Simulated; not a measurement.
# Ca2Ti2O6, r2SCAN: a self-consistent calculation at fixed positions

Program: an electronic-structure code (development build), plane waves with its own PAW datasets. The cell matches entry 1567490 of the Crystallography Open Database, at 1.048 times its volume per atom.

## Input

Lengths are in Å, energies in eV and positions fractional. Keys for the starting density, mixing and convergence are left out.

```yaml
crystal:
  lattice:
    - [3.95776967, 3.95776967, 0.0]
    - [3.95776967, -3.95776967, 0.0]
    - [0.0, 0.0, 3.95776967]
  atoms:
    - { symbol: Ca, position: [0.0, 0.0, 0.0] }
    - { symbol: Ca, position: [0.5, 0.5, 0.0] }
    - { symbol: Ti, position: [0.0, 0.5, 0.5] }
    - { symbol: Ti, position: [0.5, 0.0, 0.5] }
    - { symbol: O, position: [0.25, 0.75, 0.5] }
    - { symbol: O, position: [0.75, 0.25, 0.5] }
    - { symbol: O, position: [0.25, 0.25, 0.5] }
    - { symbol: O, position: [0.75, 0.75, 0.5] }
    - { symbol: O, position: [0.0, 0.5, 0.0] }
    - { symbol: O, position: [0.5, 0.0, 0.0] }
kpoints:
  mp_grid: { grid: [3, 3, 5], shift: [0.0, 0.0, 0.5] }
magnetization:
  spin_polarized: true
scf:
  occupations: { method: cold, width: 0.2302 }
hamiltonian:
  pseudopotentials: { kind: paw }
  xc: r2scan
basis:
  ecutwfc: 500
```

## Result

- Free energy: -12081.3938 eV per cell, -1208.1394 eV per atom (its zero depends on the PAW datasets)
- Energy extrapolated to zero smearing: -12081.3938 eV per cell
- Valence electrons: 80
- k-points at the start of the run: 9
- Spin: collinear, with every site's spin moment under 0.01 μB

Electrons near each atom are the smooth valence density's integral over a sphere (radii in Å: Ca 1.40, Ti 1.40, O 0.95). The spheres may overlap, only waves up to 11 Å⁻¹ are summed, and the values aren't ionic charges.

| Atom | Electrons |
|---|---|
| Ca 1 | 8.26 |
| Ca 2 | 8.26 |
| Ti 3 | 11.76 |
| Ti 4 | 11.76 |
| O 5 | 5.73 |
| O 6 | 5.73 |
| O 7 | 5.73 |
| O 8 | 5.73 |
| O 9 | 5.73 |
| O 10 | 5.73 |

Long-wave Fourier components of the smooth valence density, as its integral over the cell times exp(-iG·r), in electrons:

| h k l | d, Å | Re | Im |
|---|---|---|---|
| 0 0 1 | 3.958 | -13.9 | 0.00 |
| 1 1 0 | 3.958 | -13.9 | 0.00 |
| 1 -1 0 | 3.958 | -13.9 | 0.00 |
| 0 2 0 | 2.799 | 15.2 | 0.00 |
| 1 1 1 | 2.799 | 15.2 | 0.00 |
| 1 1 -1 | 2.799 | 15.2 | 0.00 |
| 1 -1 1 | 2.799 | 15.2 | 0.00 |
| 1 -1 -1 | 2.799 | 15.2 | 0.00 |
| 2 0 0 | 2.799 | 15.2 | 0.00 |
| 0 2 1 | 2.285 | 19.0 | 0.00 |
| 0 2 -1 | 2.285 | 19.0 | 0.00 |
| 2 0 1 | 2.285 | 19.0 | 0.00 |
| 2 0 -1 | 2.285 | 19.0 | 0.00 |
| 0 0 2 | 1.979 | 34.4 | 0.00 |

This state isn't known to be the ground state.
